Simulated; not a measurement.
# Er2Ir4, PBE +U: a self-consistent calculation at fixed positions

Program: an electronic-structure code (development build), plane waves with its own PAW datasets. The cell matches entry 1524289 of the Crystallography Open Database, at 0.992 times its volume per atom.

## Input

Lengths are in Å, energies in eV and positions fractional. Keys for the starting density, mixing and convergence are left out.

```yaml
crystal:
  lattice:
    - [0.0, 3.72595449, 3.72595449]
    - [3.72595449, 0.0, 3.72595449]
    - [3.72595449, 3.72595449, 0.0]
  atoms:
    - { symbol: Er, position: [0.0, 0.0, 0.0] }
    - { symbol: Er, position: [0.25, 0.25, 0.25] }
    - { symbol: Ir, position: [0.625, 0.625, 0.625] }
    - { symbol: Ir, position: [0.125, 0.625, 0.625] }
    - { symbol: Ir, position: [0.625, 0.625, 0.125] }
    - { symbol: Ir, position: [0.625, 0.125, 0.625] }
kpoints:
  mp_grid: { grid: [4, 4, 4], shift: [0.0, 0.0, 0.0] }
magnetization:
  spin_polarized: true
scf:
  occupations: { method: fermi_dirac, width: 0.0113 }
hamiltonian:
  pseudopotentials: { kind: paw }
  xc: pbe
  hubbard:
    projectors: all-electron-ortho-atomic
    sites:
      - { species: Er, l: f, u_eff: 4.51 }
      - { species: Ir, l: d, u_eff: 1.61 }
basis:
  ecutwfc: 420
```

## Result

- Free energy: -71913.6868 eV per cell, -11985.6145 eV per atom (its zero depends on the PAW datasets)
- Energy extrapolated to zero smearing: -71913.6855 eV per cell
- Valence electrons: 112
- k-points at the start of the run: 36 (the crystal's symmetry wasn't imposed)
- Spin: collinear
- Total spin moment of the cell: about 5.7 μB

Electrons near each atom are the smooth valence density's integral over a sphere (radii in Å: Er 1.40, Ir 1.40). The spheres may overlap, only waves up to 11 Å⁻¹ are summed, and the values aren't ionic charges. The spin moments are the program's own, from other spheres that don't overlap.

| Atom | Electrons | Spin moment, μB |
|---|---|---|
| Er 1 | 19.94 | 2.99 |
| Er 2 | 19.94 | 2.99 |
| Ir 3 | 16.27 | -0.08 |
| Ir 4 | 16.27 | -0.08 |
| Ir 5 | 16.27 | -0.08 |
| Ir 6 | 16.27 | -0.08 |

Long-wave Fourier components of the smooth valence density, as its integral over the cell times exp(-iG·r), in electrons:

| h k l | d, Å | Re | Im |
|---|---|---|---|
| 0 1 0 | 4.302 | -0.98 | 0.98 |
| 1 0 0 | 4.302 | -0.98 | 0.98 |
| 1 1 1 | 4.302 | -0.98 | -0.98 |
| 0 0 1 | 4.302 | -0.98 | 0.98 |
| 1 2 1 | 2.635 | 26.0 | 0.00 |
| 2 1 1 | 2.635 | 26.0 | 0.00 |
| 0 1 -1 | 2.635 | 26.0 | 0.00 |
| 1 0 -1 | 2.635 | 26.0 | 0.00 |
| 1 1 2 | 2.635 | 26.0 | 0.00 |
| 1 -1 0 | 2.635 | 26.0 | 0.00 |
| 0 2 1 | 2.247 | 21.2 | 21.2 |
| 2 0 1 | 2.247 | 21.2 | 21.2 |
| 0 1 2 | 2.247 | 21.2 | 21.2 |
| 1 0 2 | 2.247 | 21.2 | 21.2 |

This state isn't known to be the ground state. An open f shell has many self-consistent states, and a run often ends in a higher one.
